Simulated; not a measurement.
# Mg2Te2, r2SCAN with spin-orbit coupling: a self-consistent calculation at fixed positions

Program: an electronic-structure code (development build), plane waves with its own PAW datasets. The cell is strained, with displaced atoms. It was generated, and needn't be a real material.

## Input

Lengths are in Å, energies in eV and positions fractional. Keys for the starting density, mixing and convergence are left out.

```yaml
crystal:
  lattice:
    - [4.667765, -0.015563, -0.090878]
    - [-2.347361, 3.901975, 0.023867]
    - [-0.148027, -0.040572, 7.44591]
  atoms:
    - { symbol: Mg, position: [0.360153, 0.741925, 0.971816] }
    - { symbol: Mg, position: [0.619977, 0.339891, 0.490021] }
    - { symbol: Te, position: [0.265746, 0.673295, 0.343646] }
    - { symbol: Te, position: [0.571105, 0.328811, 0.856079] }
kpoints:
  mp_grid: { grid: [5, 5, 3], shift: [0.0, 0.0, 0.0] }
magnetization:
  noncollinear: true
  spin_orbit: true
scf:
  occupations: { method: fermi_dirac }
hamiltonian:
  pseudopotentials: { kind: paw_fr }
  xc: r2scan
basis:
  ecutwfc: 500
```

## Result

- Free energy: -17823.2325 eV per cell, -4455.8081 eV per atom (its zero depends on the PAW datasets)
- Energy extrapolated to zero smearing: -17823.2325 eV per cell
- Valence electrons: 52
- k-points at the start of the run: 38
- Spin: spinor wavefunctions, with every site's spin moment under 0.01 μB

Electrons near each atom are the smooth valence density's integral over a sphere (radii in Å: Mg 1.40, Te 1.40). The spheres may overlap, only waves up to 11 Å⁻¹ are summed, and the values aren't ionic charges.

| Atom | Electrons |
|---|---|
| Mg 1 | 8.96 |
| Mg 2 | 8.82 |
| Te 3 | 14.24 |
| Te 4 | 14.33 |

Long-wave Fourier components of the smooth valence density, as the integral over the cell of the density times exp(-iG·r), in electrons:

| h k l | d, Å | Re | Im |
|---|---|---|---|
| 0 0 1 | 7.441 | 0.78 | 0.34 |
| 1 -1 0 | 4.014 | -16.5 | -7.72 |
| 1 0 0 | 3.989 | -22.4 | -7.28 |
| 0 1 0 | 3.894 | -15.3 | 1.23 |
| 0 0 2 | 3.721 | 7.83 | 24.8 |
| 1 -1 -1 | 3.575 | -10.8 | -4.70 |
| 1 0 -1 | 3.575 | 6.62 | 5.36 |
| 1 -1 1 | 3.492 | 13.2 | 9.39 |
| 0 1 -1 | 3.466 | -10.3 | 2.29 |
| 1 0 1 | 3.460 | -15.6 | -9.21 |
| 0 1 1 | 3.434 | 16.6 | 2.95 |
| 1 0 -2 | 2.776 | -12.4 | 12.7 |
| 1 -1 -2 | 2.768 | -6.60 | 6.12 |
| 0 1 -2 | 2.705 | -0.15 | 7.64 |

This state isn't known to be the ground state.
